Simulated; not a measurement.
# BRh3Er, r2SCAN: a self-consistent calculation at fixed positions

Program: an electronic-structure code (development build), plane waves with its own PAW datasets. The cell is a known structure type with other elements put in, at an estimated volume. It was generated, and needn't be a real material.

## Input

Lengths are in Å, energies in eV and positions fractional. Keys for the starting density, mixing and convergence are left out.

```yaml
crystal:
  lattice:
    - [4.10258, 0.0, 0.0]
    - [0.0, 4.10258, 0.0]
    - [0.0, 0.0, 4.10258]
  atoms:
    - { symbol: B, position: [0.5, 0.5, 0.5] }
    - { symbol: Rh, position: [0.0, 0.5, 0.5] }
    - { symbol: Rh, position: [0.5, 0.0, 0.5] }
    - { symbol: Rh, position: [0.5, 0.5, 0.0] }
    - { symbol: Er, position: [0.0, 0.0, 0.0] }
kpoints:
  mp_grid: { grid: [5, 5, 5], shift: [0.5, 0.5, 0.5] }
magnetization:
  spin_polarized: false
scf:
  occupations: { method: fermi_dirac }
  lower_state_search: standard
hamiltonian:
  pseudopotentials: { kind: paw }
  xc: r2scan
basis:
  ecutwfc: 500
```

## Result

- Free energy: -31502.4721 eV per cell, -6300.4944 eV per atom (its zero depends on the PAW datasets)
- Energy extrapolated to zero smearing: -31502.2338 eV per cell
- Valence electrons: 76
- k-points at the start of the run: 63 (the crystal's symmetry wasn't imposed)
- Spin: not polarised

Electrons near each atom are the smooth valence density's integral over a sphere (radii in Å: B 1.15, Rh 1.40, Er 1.40). The spheres may overlap, only waves up to 11 Å⁻¹ are summed, and the values aren't ionic charges.

| Atom | Electrons |
|---|---|
| B 1 | 3.64 |
| Rh 2 | 16.62 |
| Rh 3 | 16.62 |
| Rh 4 | 16.62 |
| Er 5 | 20.14 |

Long-wave Fourier components of the smooth valence density, as its integral over the cell times exp(-iG·r), in electrons:

| h k l | d, Å | Re | Im |
|---|---|---|---|
| 0 0 1 | 4.103 | 2.06 | 0.00 |
| 0 1 0 | 4.103 | 2.06 | 0.00 |
| 1 0 0 | 4.103 | 2.06 | 0.00 |
| 0 1 1 | 2.901 | 5.02 | 0.00 |
| 0 1 -1 | 2.901 | 5.02 | 0.00 |
| 1 0 1 | 2.901 | 5.02 | 0.00 |
| 1 0 -1 | 2.901 | 5.02 | 0.00 |
| 1 1 0 | 2.901 | 5.02 | 0.00 |
| 1 -1 0 | 2.901 | 5.02 | 0.00 |
| 1 1 1 | 2.369 | 36.4 | 0.00 |
| 1 1 -1 | 2.369 | 36.4 | 0.00 |
| 1 -1 1 | 2.369 | 36.4 | 0.00 |
| 1 -1 -1 | 2.369 | 36.4 | 0.00 |
| 0 0 2 | 2.051 | 31.7 | 0.00 |

This state isn't known to be the ground state.
